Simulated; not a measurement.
# Mn12Th, r2SCAN: a self-consistent calculation at fixed positions

Program: an electronic-structure code (development build), plane waves with its own PAW datasets. The cell is a known structure type with other elements put in, then strained and with its atoms displaced. It was generated, and needn't be a real material.

## Input

Lengths are in Å, energies in eV and positions fractional. Keys for the starting density, mixing and convergence are left out.

```yaml
crystal:
  lattice:
    - [0.02203, 0.062487, 5.031957]
    - [4.418495, -4.326463, 2.479559]
    - [4.344335, 4.274333, -2.439896]
  atoms:
    - { symbol: Mn, position: [0.033472, 0.337211, 0.362494] }
    - { symbol: Mn, position: [0.394992, 0.621162, 0.373649] }
    - { symbol: Mn, position: [0.971088, 0.648543, 0.632486] }
    - { symbol: Mn, position: [0.664843, 0.393167, 0.631935] }
    - { symbol: Mn, position: [0.495956, 0.990181, 0.509363] }
    - { symbol: Mn, position: [0.520851, 0.49485, 0.010907] }
    - { symbol: Mn, position: [0.978521, 0.006317, 0.467267] }
    - { symbol: Mn, position: [0.036367, 0.470284, 0.001349] }
    - { symbol: Mn, position: [0.545253, 0.770909, 0.760396] }
    - { symbol: Mn, position: [0.276316, 0.218596, 0.789205] }
    - { symbol: Mn, position: [0.494662, 0.200499, 0.231556] }
    - { symbol: Mn, position: [0.696114, 0.764336, 0.242682] }
    - { symbol: Th, position: [0.056213, 0.013846, 0.991397] }
kpoints:
  mp_grid: { grid: [4, 3, 3], shift: [0.5, 0.0, 0.0] }
magnetization:
  spin_polarized: false
scf:
  occupations: { method: fermi_dirac }
  lower_state_search: "off"
hamiltonian:
  pseudopotentials: { kind: paw }
  xc: r2scan
basis:
  ecutwfc: 500
```

## Result

- Free energy: -60081.1638 eV per cell, -4621.6280 eV per atom (its zero depends on the PAW datasets)
- Energy extrapolated to zero smearing: -60080.7851 eV per cell
- Valence electrons: 192
- k-points at the start of the run: 18
- Spin: not polarised

Electrons near each atom are the smooth valence density's integral over a sphere (radii in Å: Mn 1.40, Th 1.40). The spheres may overlap, only waves up to 11 Å⁻¹ are summed, and the values aren't ionic charges.

| Atom | Electrons |
|---|---|
| Mn 1 | 14.54 |
| Mn 2 | 14.75 |
| Mn 3 | 14.56 |
| Mn 4 | 14.73 |
| Mn 5 | 14.99 |
| Mn 6 | 14.64 |
| Mn 7 | 14.71 |
| Mn 8 | 14.83 |
| Mn 9 | 14.77 |
| Mn 10 | 14.72 |
| Mn 11 | 14.82 |
| Mn 12 | 14.72 |
| Th 13 | 8.60 |

Long-wave Fourier components of the smooth valence density, as its integral over the cell times exp(-iG·r), in electrons:

| h k l | d, Å | Re | Im |
|---|---|---|---|
| 0 1 0 | 6.197 | -16.7 | -2.49 |
| 0 0 1 | 6.123 | -21.1 | -2.84 |
| 1 0 0 | 4.399 | -16.4 | 3.04 |
| 0 1 1 | 4.381 | -22.9 | -9.97 |
| 1 1 0 | 4.380 | -21.4 | -13.0 |
| 1 0 -1 | 4.346 | -4.73 | -11.5 |
| 0 1 -1 | 4.330 | -15.5 | -4.48 |
| 1 1 -1 | 4.303 | -12.9 | 5.73 |
| 1 -1 0 | 3.111 | 14.9 | 5.17 |
| 1 1 1 | 3.107 | 4.31 | -3.02 |
| 1 0 1 | 3.104 | 0.07 | -4.92 |
| 1 -1 -1 | 3.101 | -4.80 | -0.63 |
| 0 2 0 | 3.099 | 1.45 | -2.30 |
| 1 2 0 | 3.091 | -0.85 | 4.61 |

This state isn't known to be the ground state.
